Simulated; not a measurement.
# Ga4Ti2Lu, r2SCAN: a self-consistent calculation at fixed positions

Program: an electronic-structure code (development build), plane waves with its own PAW datasets. The cell is a known structure type with other elements put in, at an estimated volume. It was generated, and needn't be a real material.

## Input

Lengths are in Å, energies in eV and positions fractional. Keys for the starting density, mixing and convergence are left out.

```yaml
crystal:
  lattice:
    - [0.0, 0.0, 5.39967]
    - [3.309889, -3.309889, 2.699835]
    - [3.309889, 3.309889, -2.699835]
  atoms:
    - { symbol: Ga, position: [0.3, 0.0, 0.6] }
    - { symbol: Ga, position: [0.3, 0.4, 0.0] }
    - { symbol: Ga, position: [0.7, 0.0, 0.4] }
    - { symbol: Ga, position: [0.7, 0.6, 0.0] }
    - { symbol: Ti, position: [0.75, 0.5, 0.5] }
    - { symbol: Ti, position: [0.25, 0.5, 0.5] }
    - { symbol: Lu, position: [0.0, 0.0, 0.0] }
kpoints:
  mp_grid: { grid: [4, 4, 4], shift: [0.0, 0.0, 0.0] }
magnetization:
  spin_polarized: false
scf:
  occupations: { method: fermi_dirac }
  lower_state_search: "off"
hamiltonian:
  pseudopotentials: { kind: paw }
  xc: r2scan
basis:
  ecutwfc: 500
```

## Result

- Free energy: -34917.6577 eV per cell, -4988.2368 eV per atom (its zero depends on the PAW datasets)
- Energy extrapolated to zero smearing: -34917.5843 eV per cell
- Valence electrons: 101
- k-points at the start of the run: 13
- Spin: not polarised

Electrons near each atom are the smooth valence density's integral over a sphere (radii in Å: Ga 1.40, Ti 1.40, Lu 1.40). The spheres may overlap, only waves up to 11 Å⁻¹ are summed, and the values aren't ionic charges.

| Atom | Electrons |
|---|---|
| Ga 1 | 12.33 |
| Ga 2 | 12.33 |
| Ga 3 | 12.33 |
| Ga 4 | 12.33 |
| Ti 5 | 10.97 |
| Ti 6 | 10.97 |
| Lu 7 | 22.92 |

Long-wave Fourier components of the smooth valence density, as its integral over the cell times exp(-iG·r), in electrons:

| h k l | d, Å | Re | Im |
|---|---|---|---|
| 0 0 1 | 4.681 | 5.92 | 0.00 |
| 0 1 0 | 4.681 | 5.92 | 0.00 |
| 1 0 0 | 4.184 | 7.08 | 0.00 |
| 1 0 -1 | 4.184 | 7.08 | 0.00 |
| 1 1 0 | 4.184 | 7.08 | 0.00 |
| 1 1 -1 | 4.184 | 7.08 | 0.00 |
| 0 1 1 | 3.310 | 2.76 | 0.00 |
| 0 1 -1 | 3.310 | 2.76 | 0.00 |
| 2 1 -1 | 2.700 | 37.5 | 0.00 |
| 1 0 1 | 2.596 | 23.9 | 0.00 |
| 1 0 -2 | 2.596 | 23.9 | 0.00 |
| 1 1 1 | 2.596 | 23.9 | 0.00 |
| 1 1 -2 | 2.596 | 23.9 | 0.00 |
| 1 2 0 | 2.596 | 23.9 | 0.00 |

This state isn't known to be the ground state.
